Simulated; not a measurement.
# Nd2Si2O7, RPBE: a self-consistent calculation at fixed positions

Program: an electronic-structure code (development build), plane waves with its own PAW datasets. The cell is a crystal's, with a point defect. It was generated, and needn't be a real material.

## Input

Lengths are in Å, energies in eV and positions fractional. Keys for the starting density, mixing and convergence are left out.

```yaml
crystal:
  lattice:
    - [-3.449474, 3.411846, 3.063242]
    - [3.427845, -3.513333, 3.152911]
    - [3.521989, 3.585847, -3.177197]
  atoms:
    - { symbol: Nd, position: [0.855698, 0.08609, 0.741821] }
    - { symbol: Nd, position: [0.108651, 0.86569, 0.253428] }
    - { symbol: Si, position: [0.376301, 0.633125, 0.746977] }
    - { symbol: Si, position: [0.674397, 0.377505, 0.256559] }
    - { symbol: O, position: [0.265755, 0.200427, 0.058938] }
    - { symbol: O, position: [0.206511, 0.604896, 0.947287] }
    - { symbol: O, position: [0.18337, 0.272683, 0.574367] }
    - { symbol: O, position: [0.732779, 0.779529, 0.929441] }
    - { symbol: O, position: [0.826439, 0.731375, 0.443207] }
    - { symbol: O, position: [0.371752, 0.789798, 0.583728] }
    - { symbol: O, position: [0.794721, 0.362182, 0.026984] }
kpoints:
  mp_grid: { grid: [4, 4, 4], shift: [0.5, 0.0, 0.5] }
magnetization:
  spin_polarized: false
scf:
  occupations: { method: fermi_dirac }
  lower_state_search: "off"
hamiltonian:
  pseudopotentials: { kind: paw }
  xc: rpbe
basis:
  ecutwfc: 420
```

## Result

- Free energy: -19952.5225 eV per cell, -1813.8657 eV per atom (its zero depends on the PAW datasets)
- Energy extrapolated to zero smearing: -19952.0409 eV per cell
- Valence electrons: 78
- k-points at the start of the run: 32
- Spin: not polarised

Electrons near each atom are the smooth valence density's integral over a sphere (radii in Å: Nd 1.40, Si 1.40, O 0.95). The spheres may overlap, only waves up to 11 Å⁻¹ are summed, and the values aren't ionic charges.

| Atom | Electrons |
|---|---|
| Nd 1 | 11.75 |
| Nd 2 | 11.64 |
| Si 3 | 7.03 |
| Si 4 | 4.91 |
| O 5 | 5.64 |
| O 6 | 5.73 |
| O 7 | 5.80 |
| O 8 | 5.84 |
| O 9 | 5.84 |
| O 10 | 5.94 |
| O 11 | 5.81 |

Long-wave Fourier components of the smooth valence density, as the integral over the cell of the density times exp(-iG·r), in electrons:

| h k l | d, Å | Re | Im |
|---|---|---|---|
| 0 0 1 | 4.981 | 5.08 | 4.52 |
| 1 -1 0 | 4.879 | 6.20 | 2.99 |
| 0 1 -1 | 4.722 | -10.3 | -7.09 |
| 1 0 -1 | 4.647 | 6.52 | 6.63 |
| 0 1 0 | 4.617 | 6.55 | 6.87 |
| 1 0 0 | 4.572 | 13.7 | -2.24 |
| 1 -1 1 | 3.497 | -27.5 | -2.65 |
| 1 -1 -1 | 3.474 | 20.2 | -0.95 |
| 1 1 -1 | 3.107 | 2.11 | 2.45 |
| 0 1 -2 | 2.847 | -0.45 | 2.66 |
| 1 0 -2 | 2.824 | 5.35 | -4.44 |
| 1 -2 1 | 2.802 | 5.58 | -3.26 |
| 0 1 1 | 2.778 | -1.31 | -3.53 |
| 1 0 1 | 2.774 | -3.49 | 0.07 |

This state isn't known to be the ground state. Spin polarisation was switched off, and a magnetic state may lie much lower.
